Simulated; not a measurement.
# O2H2Br6, r2SCAN: a self-consistent calculation at fixed positions

Program: an electronic-structure code (development build), plane waves with its own PAW datasets. The cell is a known structure type with other elements put in, then strained and with its atoms displaced. It was generated, and needn't be a real material.

## Input

Lengths are in Å, energies in eV and positions fractional. Keys for the starting density, mixing and convergence are left out.

```yaml
crystal:
  lattice:
    - [0.010098, 3.68982, -0.059145]
    - [7.659758, -1.822852, 0.344728]
    - [3.078251, 0.140393, -8.24893]
  atoms:
    - { symbol: O, position: [0.71192, 0.463359, 0.577533] }
    - { symbol: O, position: [0.306258, 0.54559, 0.419774] }
    - { symbol: H, position: [0.196555, 0.398407, 0.678906] }
    - { symbol: H, position: [0.789447, 0.602256, 0.310195] }
    - { symbol: Br, position: [0.331884, 0.66224, 0.74294] }
    - { symbol: Br, position: [0.654579, 0.343878, 0.248934] }
    - { symbol: Br, position: [0.589771, 0.235652, 0.931124] }
    - { symbol: Br, position: [0.358495, 0.771912, 0.06181] }
    - { symbol: Br, position: [0.072342, 0.100607, 0.653755] }
    - { symbol: Br, position: [0.961813, 0.907345, 0.353908] }
kpoints:
  mp_grid: { grid: [5, 3, 2], shift: [0.0, 0.0, 0.0] }
magnetization:
  spin_polarized: false
scf:
  occupations: { method: fermi_dirac }
  lower_state_search: "off"
hamiltonian:
  pseudopotentials: { kind: paw }
  xc: r2scan
basis:
  ecutwfc: 500
```

## Result

- Free energy: -17909.3937 eV per cell, -1790.9394 eV per atom (its zero depends on the PAW datasets)
- Energy extrapolated to zero smearing: -17909.1399 eV per cell
- Valence electrons: 56
- k-points at the start of the run: 16
- Spin: not polarised

Electrons near each atom are the smooth valence density's integral over a sphere (radii in Å: O 0.95, H 0.66, Br 1.40). The spheres may overlap, only waves up to 11 Å⁻¹ are summed, and the values aren't ionic charges.

| Atom | Electrons |
|---|---|
| O 1 | 5.15 |
| O 2 | 5.15 |
| H 3 | 0.34 |
| H 4 | 0.34 |
| Br 5 | 5.72 |
| Br 6 | 5.73 |
| Br 7 | 5.73 |
| Br 8 | 5.73 |
| Br 9 | 5.75 |
| Br 10 | 5.74 |

Long-wave Fourier components of the smooth valence density, as its integral over the cell times exp(-iG·r), in electrons:

| h k l | d, Å | Re | Im |
|---|---|---|---|
| 0 0 1 | 8.365 | -7.02 | 0.31 |
| 0 1 0 | 7.291 | -7.61 | 0.16 |
| 0 1 1 | 6.607 | 8.28 | -0.23 |
| 0 1 -1 | 4.806 | 3.60 | -0.49 |
| 0 1 2 | 4.241 | -2.28 | 0.92 |
| 0 0 2 | 4.183 | -0.67 | -0.01 |
| 0 2 1 | 3.803 | -5.50 | 0.16 |
| 0 2 0 | 3.646 | 0.86 | -0.13 |
| 1 -1 0 | 3.580 | -0.55 | -1.75 |
| 1 0 0 | 3.571 | -4.74 | -1.59 |
| 1 0 1 | 3.419 | -3.46 | -0.38 |
| 1 -1 -1 | 3.347 | -6.49 | -0.46 |
| 0 2 2 | 3.304 | 1.15 | 0.41 |
| 1 -1 1 | 3.239 | -9.86 | -0.67 |

This state isn't known to be the ground state.
